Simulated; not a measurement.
# HgO, r2SCAN with spin-orbit coupling: a self-consistent calculation at fixed positions

Program: an electronic-structure code (development build), plane waves with its own PAW datasets. The cell is a known structure type with other elements put in, at an estimated volume. It was generated, and needn't be a real material.

## Input

Lengths are in Å, energies in eV and positions fractional. Keys for the starting density, mixing and convergence are left out.

```yaml
crystal:
  lattice:
    - [0.0, 2.388711, 2.388711]
    - [2.388711, 0.0, 2.388711]
    - [2.388711, 2.388711, 0.0]
  atoms:
    - { symbol: Hg, position: [0.0, 0.0, 0.0] }
    - { symbol: O, position: [0.5, 0.5, 0.5] }
kpoints:
  mp_grid: { grid: [6, 6, 6], shift: [0.0, 0.0, 0.0] }
magnetization:
  noncollinear: true
  spin_orbit: true
scf:
  occupations: { method: fermi_dirac }
hamiltonian:
  pseudopotentials: { kind: paw_fr }
  xc: r2scan
basis:
  ecutwfc: 500
```

## Result

- Free energy: -14369.2856 eV per cell, -7184.6428 eV per atom (its zero depends on the PAW datasets)
- Energy extrapolated to zero smearing: -14369.2766 eV per cell
- Valence electrons: 26
- k-points at the start of the run: 16
- Spin: spinor wavefunctions, with every site's spin moment under 0.01 μB

Electrons near each atom are the smooth valence density's integral over a sphere (radii in Å: Hg 1.40, O 0.95). The spheres may overlap, only waves up to 11 Å⁻¹ are summed, and the values aren't ionic charges.

| Atom | Electrons |
|---|---|
| Hg 1 | 18.49 |
| O 2 | 5.56 |

Long-wave Fourier components of the smooth valence density, as the integral over the cell of the density times exp(-iG·r), in electrons:

| h k l | d, Å | Re | Im |
|---|---|---|---|
| 0 0 1 | 2.758 | 7.42 | 0.00 |
| 0 1 0 | 2.758 | 7.42 | 0.00 |
| 1 0 0 | 2.758 | 7.42 | 0.00 |
| 1 1 1 | 2.758 | 7.42 | 0.00 |
| 0 1 1 | 2.389 | 13.7 | 0.00 |
| 1 0 1 | 2.389 | 13.7 | 0.00 |
| 1 1 0 | 2.389 | 13.7 | 0.00 |
| 0 1 -1 | 1.689 | 8.00 | 0.00 |
| 1 0 -1 | 1.689 | 8.00 | 0.00 |
| 1 1 2 | 1.689 | 8.00 | 0.00 |
| 1 2 1 | 1.689 | 8.00 | 0.00 |
| 1 -1 0 | 1.689 | 8.00 | 0.00 |
| 2 1 1 | 1.689 | 8.00 | 0.00 |
| 0 1 2 | 1.440 | 2.30 | 0.00 |

This state isn't known to be the ground state.
